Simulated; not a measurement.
# Pr4Na4O8, revPBE: a self-consistent calculation at fixed positions

Program: an electronic-structure code (development build), plane waves with its own PAW datasets. The cell is a known structure type with other elements put in, at an estimated volume. It was generated, and needn't be a real material.

## Input

Lengths are in Å, energies in eV and positions fractional. Keys for the starting density, mixing and convergence are left out.

```yaml
crystal:
  lattice:
    - [-0.072165, 6.819157, 3.424293]
    - [5.096528, 0.0, 3.424293]
    - [5.240859, 0.0, -3.424293]
  atoms:
    - { symbol: Pr, position: [0.624, 0.688, 0.062] }
    - { symbol: Pr, position: [0.376, 0.312, 0.938] }
    - { symbol: Na, position: [0.124, 0.438, 0.312] }
    - { symbol: Na, position: [0.876, 0.562, 0.688] }
    - { symbol: Pr, position: [0.092, 0.954, 0.796] }
    - { symbol: Pr, position: [0.908, 0.046, 0.204] }
    - { symbol: O, position: [0.624, 0.938, 0.272] }
    - { symbol: O, position: [0.624, 0.438, 0.852] }
    - { symbol: O, position: [0.376, 0.062, 0.728] }
    - { symbol: O, position: [0.376, 0.562, 0.148] }
    - { symbol: Na, position: [0.624, 0.188, 0.562] }
    - { symbol: Na, position: [0.376, 0.812, 0.438] }
    - { symbol: O, position: [0.125, 0.1685, 0.0435] }
    - { symbol: O, position: [0.125, 0.7065, 0.5815] }
    - { symbol: O, position: [0.875, 0.8315, 0.9565] }
    - { symbol: O, position: [0.875, 0.2935, 0.4185] }
kpoints:
  mp_grid: { grid: [3, 4, 4], shift: [0.5, 0.5, 0.5] }
magnetization:
  spin_polarized: false
scf:
  occupations: { method: fermi_dirac }
  lower_state_search: "off"
hamiltonian:
  pseudopotentials: { kind: paw }
  xc: revpbe
basis:
  ecutwfc: 420
```

## Result

- Free energy: -38288.9432 eV per cell, -2393.0590 eV per atom (its zero depends on the PAW datasets)
- Energy extrapolated to zero smearing: -38288.1244 eV per cell
- Valence electrons: 136
- k-points at the start of the run: 24
- Spin: not polarised

Electrons near each atom are the smooth valence density's integral over a sphere (radii in Å: Pr 1.40, Na 1.40, O 0.95). The spheres may overlap, only waves up to 11 Å⁻¹ are summed, and the values aren't ionic charges.

| Atom | Electrons |
|---|---|
| Pr 1 | 10.59 |
| Pr 2 | 10.59 |
| Na 3 | 8.34 |
| Na 4 | 8.34 |
| Pr 5 | 10.63 |
| Pr 6 | 10.63 |
| O 7 | 5.65 |
| O 8 | 5.65 |
| O 9 | 5.65 |
| O 10 | 5.65 |
| Na 11 | 8.34 |
| Na 12 | 8.34 |
| O 13 | 5.68 |
| O 14 | 5.68 |
| O 15 | 5.68 |
| O 16 | 5.68 |

Long-wave Fourier components of the smooth valence density, as its integral over the cell times exp(-iG·r), in electrons:

| h k l | d, Å | Re | Im |
|---|---|---|---|
| 1 0 0 | 6.819 | 2.57 | 0.00 |
| 0 0 1 | 5.310 | 8.78 | 0.00 |
| 1 0 -1 | 5.310 | -8.78 | 0.00 |
| 0 1 0 | 5.223 | 4.90 | 0.00 |
| 1 1 0 | 5.223 | 4.90 | 0.00 |
| 1 1 1 | 4.119 | -2.59 | 0.00 |
| 1 -1 -1 | 4.119 | 2.59 | 0.00 |
| 1 0 1 | 3.570 | -2.05 | 0.00 |
| 2 0 -1 | 3.570 | 2.05 | 0.00 |
| 1 -1 0 | 3.543 | 4.12 | 0.00 |
| 2 1 0 | 3.543 | 4.12 | 0.00 |
| 2 0 0 | 3.410 | 6.18 | 0.00 |
| 0 1 -1 | 3.060 | -1.34 | 0.00 |
| 2 1 -1 | 3.060 | 1.34 | 0.00 |

This state isn't known to be the ground state.
